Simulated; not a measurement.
# Li6P2, PBE: a self-consistent calculation at fixed positions

Program: an electronic-structure code (development build), plane waves with its own PAW datasets. The cell is a crystal's, with a point defect. It was generated, and needn't be a real material.

## Input

Lengths are in Å, energies in eV and positions fractional. Keys for the starting density, mixing and convergence are left out.

```yaml
crystal:
  lattice:
    - [4.331938, -0.002259, 0.003165]
    - [-2.167925, 3.772222, -0.00269]
    - [0.005655, -0.002286, 7.739457]
  atoms:
    - { symbol: Li, position: [0.959746, 0.963529, 0.250077] }
    - { symbol: Li, position: [0.008958, 0.999025, 0.750201] }
    - { symbol: Li, position: [0.326687, 0.661663, 0.586961] }
    - { symbol: Li, position: [0.671886, 0.339262, 0.085126] }
    - { symbol: Li, position: [0.340239, 0.673999, 0.914157] }
    - { symbol: P, position: [0.663013, 0.342644, 0.414841] }
    - { symbol: Li, position: [0.336393, 0.6882, 0.256903] }
    - { symbol: P, position: [0.671181, 0.336554, 0.751786] }
kpoints:
  mp_grid: { grid: [5, 5, 3], shift: [0.0, 0.0, 0.5] }
magnetization:
  spin_polarized: false
scf:
  occupations: { method: cold, width: 0.049 }
  lower_state_search: "off"
hamiltonian:
  pseudopotentials: { kind: paw }
  xc: pbe
total_charge: 1
basis:
  ecutwfc: 420
```

## Result

- Free energy: -2745.8216 eV per cell, -343.2277 eV per atom (its zero depends on the PAW datasets)
- Energy extrapolated to zero smearing: -2745.8216 eV per cell
- Valence electrons: 27
- k-points at the start of the run: 38
- Spin: not polarised

Electrons near each atom are the smooth valence density's integral over a sphere (radii in Å: Li 1.40, P 1.39). The spheres may overlap, only waves up to 11 Å⁻¹ are summed, and the values aren't ionic charges.

| Atom | Electrons |
|---|---|
| Li 1 | 2.60 |
| Li 2 | 2.76 |
| Li 3 | 2.59 |
| Li 4 | 2.64 |
| Li 5 | 2.58 |
| P 6 | 4.17 |
| Li 7 | 2.67 |
| P 8 | 4.28 |

Long-wave Fourier components of the smooth valence density, as its integral over the cell times exp(-iG·r), in electrons:

| h k l | d, Å | Re | Im |
|---|---|---|---|
| 0 0 1 | 7.739 | -1.51 | 0.87 |
| 0 0 2 | 3.870 | -4.96 | 1.06 |
| 0 1 0 | 3.771 | -2.64 | -0.19 |
| 1 -1 0 | 3.758 | -2.66 | -1.28 |
| 1 0 0 | 3.755 | -2.64 | 1.43 |
| 0 1 -1 | 3.391 | -0.30 | 0.30 |
| 0 1 1 | 3.389 | 0.88 | -0.08 |
| 1 -1 1 | 3.383 | 0.03 | 0.15 |
| 1 0 1 | 3.380 | 0.69 | 0.13 |
| 1 -1 -1 | 3.379 | 0.02 | 0.13 |
| 1 0 -1 | 3.377 | -0.49 | -0.02 |
| 0 1 -2 | 2.702 | -3.15 | -0.87 |
| 0 1 2 | 2.700 | -4.10 | -0.44 |
| 1 -1 2 | 2.698 | -3.56 | 0.16 |

This state isn't known to be the ground state.
